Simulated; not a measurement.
# O2Mo2I2, ωPBEh: a self-consistent calculation at fixed positions

Program: an electronic-structure code (development build), plane waves with its own PAW datasets. The cell is a known structure type with other elements put in, then strained and with its atoms displaced. It was generated, and needn't be a real material.

## Input

Lengths are in Å, energies in eV and positions fractional. Keys for the starting density, mixing and convergence are left out.

```yaml
crystal:
  lattice:
    - [4.358384, -0.007233, -0.001451]
    - [-0.007233, 4.38158, -0.00131]
    - [-0.002364, -0.002134, 7.176703]
  atoms:
    - { symbol: O, position: [0.957366, 0.50041, 0.214807] }
    - { symbol: O, position: [0.516443, 0.949002, 0.784863] }
    - { symbol: Mo, position: [0.037322, 0.986346, 0.991462] }
    - { symbol: Mo, position: [0.477295, 0.538138, 0.046723] }
    - { symbol: I, position: [0.92995, 0.51179, 0.67608] }
    - { symbol: I, position: [0.527298, 0.986652, 0.311916] }
kpoints:
  mp_grid: { grid: [3, 3, 2], shift: [0, 0, 0] }
magnetization:
  spin_polarized: false
scf:
  occupations: { method: fermi_dirac }
hamiltonian:
  pseudopotentials: { kind: paw }
  xc: wpbeh
basis:
  ecutwfc: 420
```

## Result

The hybrid ran on the mesh above. Its free energy and density were then corrected to a 4×4×3 mesh, by adding the change that a PBE run showed between the two meshes.

- Free energy: -26065.9975 eV per cell, -4344.3329 eV per atom (its zero depends on the PAW datasets)
- Valence electrons: 74
- k-points at the start of the run: 10
- Spin: not polarised

Electrons near each atom are the smooth valence density's integral over a sphere (radii in Å: O 0.95, Mo 1.40, I 1.40). The spheres may overlap, only waves up to 11 Å⁻¹ are summed, and the values aren't ionic charges.

| Atom | Electrons |
|---|---|
| O 1 | 5.41 |
| O 2 | 5.36 |
| Mo 3 | 11.99 |
| Mo 4 | 12.10 |
| I 5 | 14.93 |
| I 6 | 15.01 |

Long-wave Fourier components of the smooth valence density, as its integral over the cell times exp(-iG·r), in electrons:

| h k l | d, Å | Re | Im |
|---|---|---|---|
| 0 0 1 | 7.177 | 13.9 | -3.30 |
| 0 1 0 | 4.382 | -0.04 | 7.06 |
| 1 0 0 | 4.358 | -1.41 | 5.69 |
| 0 1 -1 | 3.741 | 2.16 | 11.4 |
| 0 1 1 | 3.739 | 0.63 | -6.40 |
| 1 0 -1 | 3.726 | 1.85 | -19.9 |
| 1 0 1 | 3.724 | -2.35 | 7.86 |
| 0 0 2 | 3.588 | -7.97 | -5.23 |
| 1 -1 0 | 3.095 | -12.9 | -1.36 |
| 1 1 0 | 3.085 | -13.2 | -6.89 |
| 1 -1 -1 | 2.842 | 14.0 | 1.87 |
| 1 -1 1 | 2.842 | 23.1 | 1.39 |
| 1 1 -1 | 2.835 | 16.1 | -0.09 |
| 1 1 1 | 2.833 | 23.0 | -1.84 |

This state isn't known to be the ground state.
